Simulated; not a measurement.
# Y2Se6Ag2Ba2, r2SCAN with spin-orbit coupling: a self-consistent calculation at fixed positions

Program: an electronic-structure code (development build), plane waves with its own PAW datasets. The cell matches entry 1509225 of the Crystallography Open Database, at 1.020 times its volume per atom.

## Input

Lengths are in Å, energies in eV and positions fractional. Keys for the starting density, mixing and convergence are left out.

```yaml
crystal:
  lattice:
    - [4.267007, 0.0, 0.0]
    - [2.133504, -7.061348, 0.0]
    - [0.0, 0.0, -10.706272]
  atoms:
    - { symbol: "Y", position: [0.0, 0.0, 0.0] }
    - { symbol: "Y", position: [0.0, 0.0, 0.5] }
    - { symbol: Se, position: [0.63717, 0.72566, 0.95087] }
    - { symbol: Se, position: [0.36283, 0.27434, 0.45087] }
    - { symbol: Se, position: [0.36283, 0.27434, 0.04913] }
    - { symbol: Se, position: [0.63717, 0.72566, 0.54913] }
    - { symbol: Ag, position: [0.53155, 0.9369, 0.75] }
    - { symbol: Ag, position: [0.46845, 0.0631, 0.25] }
    - { symbol: Se, position: [0.0787, 0.8426, 0.25] }
    - { symbol: Se, position: [0.9213, 0.1574, 0.75] }
    - { symbol: Ba, position: [0.24967, 0.50066, 0.75] }
    - { symbol: Ba, position: [0.75033, 0.49934, 0.25] }
kpoints:
  mp_grid: { grid: [5, 3, 2], shift: [0.5, 0.0, 0.0] }
magnetization:
  noncollinear: true
  spin_orbit: true
scf:
  occupations: { method: fermi_dirac }
hamiltonian:
  pseudopotentials: { kind: paw_fr }
  xc: r2scan
basis:
  ecutwfc: 500
```

## Result

- Free energy: -67675.4746 eV per cell, -5639.6229 eV per atom (its zero depends on the PAW datasets)
- Energy extrapolated to zero smearing: -67675.4746 eV per cell
- Valence electrons: 176
- k-points at the start of the run: 16
- Spin: spinor wavefunctions, with every site's spin moment under 0.01 μB

Electrons near each atom are the smooth valence density's integral over a sphere (radii in Å: Y 1.40, Se 1.40, Ag 1.40, Ba 1.40). The spheres may overlap, only waves up to 11 Å⁻¹ are summed, and the values aren't ionic charges.

| Atom | Electrons |
|---|---|
| Y 1 | 8.71 |
| Y 2 | 8.71 |
| Se 3 | 15.13 |
| Se 4 | 15.13 |
| Se 5 | 15.13 |
| Se 6 | 15.13 |
| Ag 7 | 18.17 |
| Ag 8 | 18.17 |
| Se 9 | 15.21 |
| Se 10 | 15.21 |
| Ba 11 | 7.32 |
| Ba 12 | 7.32 |

Long-wave Fourier components of the smooth valence density, as its integral over the cell times exp(-iG·r), in electrons:

| h k l | d, Å | Re | Im |
|---|---|---|---|
| 0 1 0 | 7.061 | 42.2 | 0.00 |
| 0 1 1 | 5.895 | -6.35 | 0.00 |
| 0 1 -1 | 5.895 | 6.35 | 0.00 |
| 0 0 2 | 5.353 | -12.1 | 0.00 |
| 0 1 2 | 4.266 | -23.9 | 0.00 |
| 0 1 -2 | 4.266 | -23.9 | 0.00 |
| 1 0 0 | 4.085 | -26.7 | 0.00 |
| 1 1 0 | 4.085 | -26.7 | 0.00 |
| 1 0 1 | 3.816 | -19.5 | 0.00 |
| 1 0 -1 | 3.816 | 19.5 | 0.00 |
| 1 1 1 | 3.816 | 19.5 | 0.00 |
| 1 1 -1 | 3.816 | -19.5 | 0.00 |
| 0 2 0 | 3.531 | -14.9 | 0.00 |
| 0 2 1 | 3.353 | 6.55 | 0.00 |

This state isn't known to be the ground state.
